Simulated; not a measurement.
# Ge2Li2Al2, a composed functional: a self-consistent calculation at fixed positions

Program: an electronic-structure code (development build), plane waves with its own PAW datasets. The cell is strained, with displaced atoms. It was generated, and needn't be a real material.

## Input

Lengths are in Å, energies in eV and positions fractional. Keys for the starting density, mixing and convergence are left out.

```yaml
crystal:
  lattice:
    - [-3.159428, 0.000349, 3.088424]
    - [2.980518, -0.011286, 2.909514]
    - [-0.011635, 6.088821, -0.010937]
  atoms:
    - { symbol: Ge, position: [0.013453, 0.992487, 0.520845] }
    - { symbol: Ge, position: [0.522747, 0.513225, 0.011579] }
    - { symbol: Li, position: [0.00312, 0.495945, 0.764232] }
    - { symbol: Li, position: [0.524535, 0.000302, 0.2553] }
    - { symbol: Al, position: [0.976941, 0.515932, 0.244405] }
    - { symbol: Al, position: [0.500583, 0.983623, 0.748558] }
kpoints:
  mp_grid: { grid: [4, 4, 3], shift: [0.5, 0.0, 0.5] }
magnetization:
  spin_polarized: false
scf:
  occupations: { method: fermi_dirac }
  lower_state_search: "off"
hamiltonian:
  pseudopotentials: { kind: paw }
  xc:
    exchange: { pbe: { weight: 1.0, kappa: 1.048, mu: 0.1552 } }
    correlation: { pbe: { weight: 1.0, beta: 0.0696 } }
basis:
  ecutwfc: 420
```

## Result

- Free energy: -9993.4622 eV per cell, -1665.5770 eV per atom (its zero depends on the PAW datasets)
- Energy extrapolated to zero smearing: -9993.4542 eV per cell
- Valence electrons: 40
- k-points at the start of the run: 24
- Spin: not polarised

Electrons near each atom are the smooth valence density's integral over a sphere (radii in Å: Ge 1.40, Li 1.40, Al 1.40). The spheres may overlap, only waves up to 11 Å⁻¹ are summed, and the values aren't ionic charges.

| Atom | Electrons |
|---|---|
| Ge 1 | 13.08 |
| Ge 2 | 13.13 |
| Li 3 | 2.86 |
| Li 4 | 2.82 |
| Al 5 | 1.99 |
| Al 6 | 2.02 |

Long-wave Fourier components of the smooth valence density, as the integral over the cell of the density times exp(-iG·r), in electrons:

| h k l | d, Å | Re | Im |
|---|---|---|---|
| 0 0 1 | 6.089 | 0.27 | 0.72 |
| 1 0 0 | 4.417 | 0.09 | 1.20 |
| 0 1 0 | 4.164 | 0.02 | 1.68 |
| 1 0 1 | 3.575 | -20.1 | 6.86 |
| 1 0 -1 | 3.575 | -21.5 | -2.05 |
| 0 1 -1 | 3.446 | -21.1 | 0.67 |
| 0 1 1 | 3.429 | -20.9 | 0.06 |
| 1 -1 0 | 3.066 | 14.9 | -1.59 |
| 0 0 2 | 3.044 | 14.5 | -3.55 |
| 1 1 0 | 2.995 | 14.6 | -2.33 |
| 1 -1 1 | 2.743 | 0.22 | 1.13 |
| 1 -1 -1 | 2.734 | -0.19 | 0.15 |
| 1 1 -1 | 2.692 | -0.46 | -2.26 |
| 1 1 1 | 2.683 | -0.08 | -1.21 |

This state isn't known to be the ground state.
